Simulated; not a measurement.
# VCl2, r2SCAN: a self-consistent calculation at fixed positions

Program: an electronic-structure code (development build), plane waves with its own PAW datasets. The system is an isolated atom, molecule or cluster in a periodic box.

## Input

Lengths are in Å, energies in eV and positions fractional. Keys for the starting density, mixing and convergence are left out.

```yaml
crystal:
  lattice:
    - [13.880164, 0.0, 0.0]
    - [0.0, 13.715476, 0.0]
    - [0.0, 0.0, 12.417405]
  atoms:
    - { symbol: V, position: [0.49223779, 0.501635445, 0.514701477], spin: 2 }
    - { symbol: Cl, position: [0.622422749, 0.382110976, 0.577944487] }
    - { symbol: Cl, position: [0.377577251, 0.617889024, 0.422055513] }
kpoints:
  mp_grid: { grid: [1, 1, 1], shift: [0.0, 0.0, 0.0] }
magnetization:
  spin_polarized: true
scf:
  occupations: { method: cold, width: 0.0653 }
hamiltonian:
  pseudopotentials: { kind: paw }
  xc: r2scan
basis:
  ecutwfc: 500
```

## Result

- Free energy: -5084.9695 eV per cell, -1694.9898 eV per atom (its zero depends on the PAW datasets)
- Energy extrapolated to zero smearing: -5084.9695 eV per cell
- Valence electrons: 27
- k-points at the start of the run: 1
- Spin: collinear
- Total spin moment of the cell: about 3.0 μB

Electrons near each atom are the smooth valence density's integral over a sphere (radii in Å: V 1.40, Cl 1.28). The spheres may overlap, only waves up to 11 Å⁻¹ are summed, and the values aren't ionic charges. The spin moments are the program's own, from other spheres that don't overlap.

| Atom | Electrons | Spin moment, μB |
|---|---|---|
| V 1 | 11.40 | 2.56 |
| Cl 2 | 6.12 | -0.08 |
| Cl 3 | 6.13 | -0.08 |

Long-wave Fourier components of the smooth valence density, as its integral over the cell times exp(-iG·r), in electrons:

| h k l | d, Å | Re | Im |
|---|---|---|---|
| 1 0 0 | 13.880 | -22.2 | -0.57 |
| 0 1 0 | 13.716 | -22.5 | 0.12 |
| 0 0 1 | 12.417 | -24.3 | 1.10 |
| 1 1 0 | 9.756 | 25.4 | 0.45 |
| 1 -1 0 | 9.756 | 12.6 | 0.67 |
| 1 0 1 | 9.255 | 15.9 | -0.51 |
| 1 0 -1 | 9.255 | 24.6 | 1.63 |
| 0 1 1 | 9.205 | 24.8 | -1.19 |
| 0 1 -1 | 9.205 | 16.2 | 0.95 |
| 1 1 1 | 7.671 | -22.8 | 0.61 |
| 1 1 -1 | 7.671 | -23.1 | -1.49 |
| 1 -1 1 | 7.671 | -5.97 | 0.37 |
| 1 -1 -1 | 7.671 | -18.2 | -1.70 |
| 2 0 0 | 6.940 | 11.7 | 1.07 |

This state isn't known to be the ground state.
